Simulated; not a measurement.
# W10Bi4Fe2, r2SCAN: a self-consistent calculation at fixed positions

Program: an electronic-structure code (development build), plane waves with its own PAW datasets. The cell is a known structure type with other elements put in, at an estimated volume. It was generated, and needn't be a real material.

## Input

Lengths are in Å, energies in eV and positions fractional. Keys for the starting density, mixing and convergence are left out.

```yaml
crystal:
  lattice:
    - [0.0, 0.0, 5.364418]
    - [5.372702, -5.372702, 2.682209]
    - [5.372702, 5.372702, -2.682209]
  atoms:
    - { symbol: W, position: [0.75, 0.5, 0.5] }
    - { symbol: W, position: [0.25, 0.5, 0.5] }
    - { symbol: Bi, position: [0.6608, 0.5, 0.8216] }
    - { symbol: Bi, position: [0.1608, 0.1784, 0.5] }
    - { symbol: Bi, position: [0.3392, 0.5, 0.1784] }
    - { symbol: Bi, position: [0.8392, 0.8216, 0.5] }
    - { symbol: W, position: [0.2204, 0.8541, 0.2949] }
    - { symbol: W, position: [0.0745, 0.7051, 0.8541] }
    - { symbol: W, position: [0.7796, 0.1459, 0.7051] }
    - { symbol: W, position: [0.9255, 0.2949, 0.1459] }
    - { symbol: W, position: [0.2796, 0.2949, 0.8541] }
    - { symbol: W, position: [0.4255, 0.8541, 0.7051] }
    - { symbol: W, position: [0.7204, 0.7051, 0.1459] }
    - { symbol: W, position: [0.5745, 0.1459, 0.2949] }
    - { symbol: Fe, position: [0.25, 0.0, 0.0] }
    - { symbol: Fe, position: [0.75, 0.0, 0.0] }
kpoints:
  mp_grid: { grid: [4, 3, 3], shift: [0.5, 0.5, 0.5] }
magnetization:
  spin_polarized: false
scf:
  occupations: { method: fermi_dirac }
  lower_state_search: "off"
hamiltonian:
  pseudopotentials: { kind: paw }
  xc: r2scan
basis:
  ecutwfc: 500
```

## Result

- Free energy: -162567.2142 eV per cell, -10160.4509 eV per atom (its zero depends on the PAW datasets)
- Energy extrapolated to zero smearing: -162566.9464 eV per cell
- Valence electrons: 232
- k-points at the start of the run: 12
- Spin: not polarised

Electrons near each atom are the smooth valence density's integral over a sphere (radii in Å: W 1.40, Bi 1.40, Fe 1.40). The spheres may overlap, only waves up to 11 Å⁻¹ are summed, and the values aren't ionic charges.

| Atom | Electrons |
|---|---|
| W 1 | 12.49 |
| W 2 | 12.49 |
| Bi 3 | 13.16 |
| Bi 4 | 13.16 |
| Bi 5 | 13.16 |
| Bi 6 | 13.16 |
| W 7 | 12.11 |
| W 8 | 12.11 |
| W 9 | 12.11 |
| W 10 | 12.11 |
| W 11 | 12.11 |
| W 12 | 12.11 |
| W 13 | 12.11 |
| W 14 | 12.11 |
| Fe 15 | 15.61 |
| Fe 16 | 15.61 |

Long-wave Fourier components of the smooth valence density, as its integral over the cell times exp(-iG·r), in electrons:

| h k l | d, Å | Re | Im |
|---|---|---|---|
| 0 0 1 | 7.598 | 6.70 | 0.00 |
| 0 1 0 | 7.598 | 6.70 | 0.00 |
| 0 1 1 | 5.373 | 15.2 | 0.00 |
| 0 1 -1 | 5.373 | 15.2 | 0.00 |
| 0 0 2 | 3.799 | 11.1 | 0.00 |
| 0 2 0 | 3.799 | 11.1 | 0.00 |
| 1 0 1 | 3.579 | -6.47 | 0.00 |
| 1 0 -2 | 3.579 | 6.46 | 0.00 |
| 1 1 1 | 3.579 | 6.46 | 0.00 |
| 1 1 -2 | 3.579 | -6.46 | 0.00 |
| 1 2 0 | 3.579 | -6.46 | 0.00 |
| 1 2 -1 | 3.579 | 6.46 | 0.00 |
| 1 -1 0 | 3.579 | 6.47 | 0.00 |
| 1 -1 -1 | 3.579 | -6.46 | 0.00 |

This state isn't known to be the ground state.
